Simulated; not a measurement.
# GdB2Ru3, PBE +U: a self-consistent calculation at fixed positions

Program: an electronic-structure code (development build), plane waves with its own PAW datasets. The cell is strained, with displaced atoms. It was generated, and needn't be a real material.

## Input

Lengths are in Å, energies in eV and positions fractional. Keys for the starting density, mixing and convergence are left out.

```yaml
crystal:
  lattice:
    - [5.48917, 0.002849, 0.000968]
    - [-2.742118, 4.749984, 0.000252]
    - [0.000533, 0.000468, 3.018262]
  atoms:
    - { symbol: Gd, position: [0.98634, 0.98748, 0.868897], spin: 7.0 }
    - { symbol: B, position: [0.331034, 0.680706, 0.038786], spin: 0.0 }
    - { symbol: B, position: [0.677031, 0.361181, 0.030548], spin: 0.0 }
    - { symbol: Ru, position: [0.4683, 0.988404, 0.531653], spin: -2.0 }
    - { symbol: Ru, position: [0.461471, 0.462531, 0.539437], spin: 2.0 }
    - { symbol: Ru, position: [0.986588, 0.470036, 0.58308], spin: -2.0 }
kpoints:
  mp_grid: { grid: [4, 4, 6], shift: [0.0, 0.0, 0.5] }
magnetization:
  spin_polarized: true
scf:
  occupations: { method: gaussian, width: 0.0531 }
hamiltonian:
  pseudopotentials: { kind: paw }
  xc: pbe
  hubbard:
    projectors: all-electron-ortho-atomic
    sites:
      - { species: Gd, l: f, u_eff: 2.94 }
      - { species: Ru, l: d, u_eff: 3.11 }
basis:
  ecutwfc: 420
```

## Result

- Free energy: -27272.7315 eV per cell, -4545.4552 eV per atom (its zero depends on the PAW datasets)
- Energy extrapolated to zero smearing: -27272.7289 eV per cell
- Valence electrons: 72
- k-points at the start of the run: 48
- Spin: collinear
- Total spin moment of the cell: about 6.5 μB

Electrons near each atom are the smooth valence density's integral over a sphere (radii in Å: Gd 1.40, B 1.15, Ru 1.40). The spheres may overlap, only waves up to 11 Å⁻¹ are summed, and the values aren't ionic charges. The spin moments are the program's own, from other spheres that don't overlap.

| Atom | Electrons | Spin moment, μB |
|---|---|---|
| Gd 1 | 15.91 | 7.04 |
| B 2 | 3.14 | 0.01 |
| B 3 | 3.17 | 0.01 |
| Ru 4 | 15.61 | -0.20 |
| Ru 5 | 15.62 | -0.28 |
| Ru 6 | 15.69 | -0.14 |

Long-wave Fourier components of the smooth valence density, as its integral over the cell times exp(-iG·r), in electrons:

| h k l | d, Å | Re | Im |
|---|---|---|---|
| 1 0 0 | 4.755 | -0.47 | -3.35 |
| 0 1 0 | 4.751 | -0.79 | -3.10 |
| 1 -1 0 | 4.751 | -0.98 | -0.34 |
| 0 0 1 | 3.018 | -17.7 | 16.4 |
| 1 1 0 | 2.745 | 2.33 | 0.37 |
| 2 -1 0 | 2.745 | 2.60 | 1.86 |
| 1 -2 0 | 2.742 | 2.61 | -1.06 |
| 1 0 1 | 2.549 | 13.5 | 10.8 |
| 0 1 1 | 2.548 | 12.3 | 5.58 |
| 1 -1 1 | 2.548 | 11.9 | 3.26 |
| 1 0 -1 | 2.548 | 13.7 | -3.83 |
| 1 -1 -1 | 2.547 | 12.4 | -2.94 |
| 0 1 -1 | 2.547 | 10.9 | 0.83 |
| 2 0 0 | 2.378 | 27.9 | 9.06 |

This state isn't known to be the ground state.
